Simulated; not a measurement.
# Li8Sn8, PBEsol: a self-consistent calculation at fixed positions

Program: an electronic-structure code (development build), plane waves with its own PAW datasets. The cell is a known structure type with other elements put in, then strained and with its atoms displaced. It was generated, and needn't be a real material.

## Input

Lengths are in Å, energies in eV and positions fractional. Keys for the starting density, mixing and convergence are left out.

```yaml
crystal:
  lattice:
    - [7.566959, -0.001276, -0.038092]
    - [-0.001376, 8.323911, 0.002705]
    - [-0.032658, 0.002137, 6.504608]
  atoms:
    - { symbol: Li, position: [0.119249, 0.107021, 0.459069] }
    - { symbol: Li, position: [0.640198, 0.373102, 0.470468] }
    - { symbol: Li, position: [0.88664, 0.164513, 0.995654] }
    - { symbol: Li, position: [0.909714, 0.886468, 0.486097] }
    - { symbol: Li, position: [0.130402, 0.857016, 0.912824] }
    - { symbol: Li, position: [0.329543, 0.620311, 0.453671] }
    - { symbol: Li, position: [0.344035, 0.368159, 0.944134] }
    - { symbol: Li, position: [0.612752, 0.66879, 0.990926] }
    - { symbol: Sn, position: [0.154895, 0.85029, 0.342376] }
    - { symbol: Sn, position: [0.649972, 0.628087, 0.342454] }
    - { symbol: Sn, position: [0.855448, 0.850148, 0.850518] }
    - { symbol: Sn, position: [0.867374, 0.112365, 0.325773] }
    - { symbol: Sn, position: [0.198555, 0.152481, 0.802246] }
    - { symbol: Sn, position: [0.319755, 0.352056, 0.358091] }
    - { symbol: Sn, position: [0.290338, 0.655825, 0.856803] }
    - { symbol: Sn, position: [0.649456, 0.320339, 0.792987] }
kpoints:
  mp_grid: { grid: [3, 2, 3], shift: [0.0, 0.5, 0.5] }
magnetization:
  spin_polarized: false
scf:
  occupations: { method: fermi_dirac }
  lower_state_search: "off"
hamiltonian:
  pseudopotentials: { kind: paw }
  xc: pbesol
basis:
  ecutwfc: 420
```

## Result

- Free energy: -49208.7669 eV per cell, -3075.5479 eV per atom (its zero depends on the PAW datasets)
- Energy extrapolated to zero smearing: -49208.5967 eV per cell
- Valence electrons: 136
- k-points at the start of the run: 9
- Spin: not polarised

Electrons near each atom are the smooth valence density's integral over a sphere (radii in Å: Li 1.40, Sn 1.40). The spheres may overlap, only waves up to 11 Å⁻¹ are summed, and the values aren't ionic charges.

| Atom | Electrons |
|---|---|
| Li 1 | 3.81 |
| Li 2 | 3.43 |
| Li 3 | 3.12 |
| Li 4 | 3.72 |
| Li 5 | 3.75 |
| Li 6 | 3.17 |
| Li 7 | 3.15 |
| Li 8 | 2.96 |
| Sn 9 | 12.31 |
| Sn 10 | 12.21 |
| Sn 11 | 12.25 |
| Sn 12 | 12.39 |
| Sn 13 | 12.22 |
| Sn 14 | 12.19 |
| Sn 15 | 12.26 |
| Sn 16 | 12.20 |

Long-wave Fourier components of the smooth valence density, as its integral over the cell times exp(-iG·r), in electrons:

| h k l | d, Å | Re | Im |
|---|---|---|---|
| 0 1 0 | 8.324 | 3.32 | 0.11 |
| 1 0 0 | 7.567 | 5.58 | -7.76 |
| 0 0 1 | 6.504 | -5.02 | 2.28 |
| 1 -1 0 | 5.600 | 36.9 | -3.26 |
| 1 1 0 | 5.598 | 37.6 | 7.69 |
| 0 1 1 | 5.127 | 5.46 | 5.95 |
| 0 1 -1 | 5.124 | -2.95 | 4.22 |
| 1 0 -1 | 4.957 | -2.55 | 2.43 |
| 1 0 1 | 4.908 | 3.32 | -1.70 |
| 1 -1 -1 | 4.260 | -15.1 | 9.36 |
| 1 1 -1 | 4.258 | 2.87 | 7.47 |
| 1 1 1 | 4.228 | -9.47 | 0.95 |
| 1 -1 1 | 4.227 | 1.71 | -2.78 |
| 0 2 0 | 4.162 | -23.5 | -1.65 |

This state isn't known to be the ground state.
